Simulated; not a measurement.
# PbF4, LC-ωPBE: a self-consistent calculation at fixed positions

Program: an electronic-structure code (development build), plane waves with its own PAW datasets. The system is an isolated atom, molecule or cluster in a periodic box.

## Input

Lengths are in Å, energies in eV and positions fractional. Keys for the starting density, mixing and convergence are left out.

```yaml
crystal:
  lattice:
    - [11.683305, 0.0, 0.0]
    - [0.0, 13.140361, 0.0]
    - [0.0, 0.0, 12.964691]
  atoms:
    - { symbol: Pb, position: [0.502174859, 0.500959715, 0.499856415], spin: 2.0 }
    - { symbol: F, position: [0.406418445, 0.378590703, 0.452112899], spin: 0.0 }
    - { symbol: F, position: [0.418015917, 0.493296974, 0.630018431], spin: 0.0 }
    - { symbol: F, position: [0.593581555, 0.621409297, 0.545956271], spin: 0.0 }
    - { symbol: F, position: [0.584535764, 0.493816055, 0.369981569], spin: 0.0 }
kpoints:
  mp_grid: { grid: [1, 1, 1], shift: [0, 0, 0] }
magnetization:
  spin_polarized: true
scf:
  occupations: { method: fermi_dirac }
hamiltonian:
  pseudopotentials: { kind: paw }
  xc: lc_wpbe
basis:
  ecutwfc: 420
```

## Result

- Free energy: -15129.2907 eV per cell, -3025.8581 eV per atom (its zero depends on the PAW datasets)
- Energy extrapolated to zero smearing: -15129.2907 eV per cell
- Valence electrons: 42
- k-points at the start of the run: 1
- Spin: collinear, with every site's spin moment under 0.01 μB

Electrons near each atom are the smooth valence density's integral over a sphere (radii in Å: Pb 1.40, F 0.96). The spheres may overlap, only waves up to 11 Å⁻¹ are summed, and the values aren't ionic charges.

| Atom | Electrons |
|---|---|
| Pb 1 | 12.24 |
| F 2 | 6.65 |
| F 3 | 6.68 |
| F 4 | 6.67 |
| F 5 | 6.69 |

Long-wave Fourier components of the smooth valence density, as its integral over the cell times exp(-iG·r), in electrons:

| h k l | d, Å | Re | Im |
|---|---|---|---|
| 0 1 0 | 13.140 | -37.1 | -0.53 |
| 0 0 1 | 12.965 | -35.9 | -0.10 |
| 1 0 0 | 11.683 | -36.6 | 0.25 |
| 0 1 1 | 9.229 | 28.5 | 0.40 |
| 0 1 -1 | 9.229 | 34.2 | 0.25 |
| 1 1 0 | 8.731 | 27.0 | 0.19 |
| 1 -1 0 | 8.731 | 38.0 | -0.69 |
| 1 0 1 | 8.679 | 34.3 | -0.19 |
| 1 0 -1 | 8.679 | 28.5 | -0.27 |
| 1 1 1 | 7.242 | -23.6 | -0.23 |
| 1 1 -1 | 7.242 | -21.3 | 0.15 |
| 1 -1 1 | 7.242 | -38.6 | 0.64 |
| 1 -1 -1 | 7.242 | -27.0 | 0.34 |
| 0 2 0 | 6.570 | 25.4 | 1.00 |

This state isn't known to be the ground state.
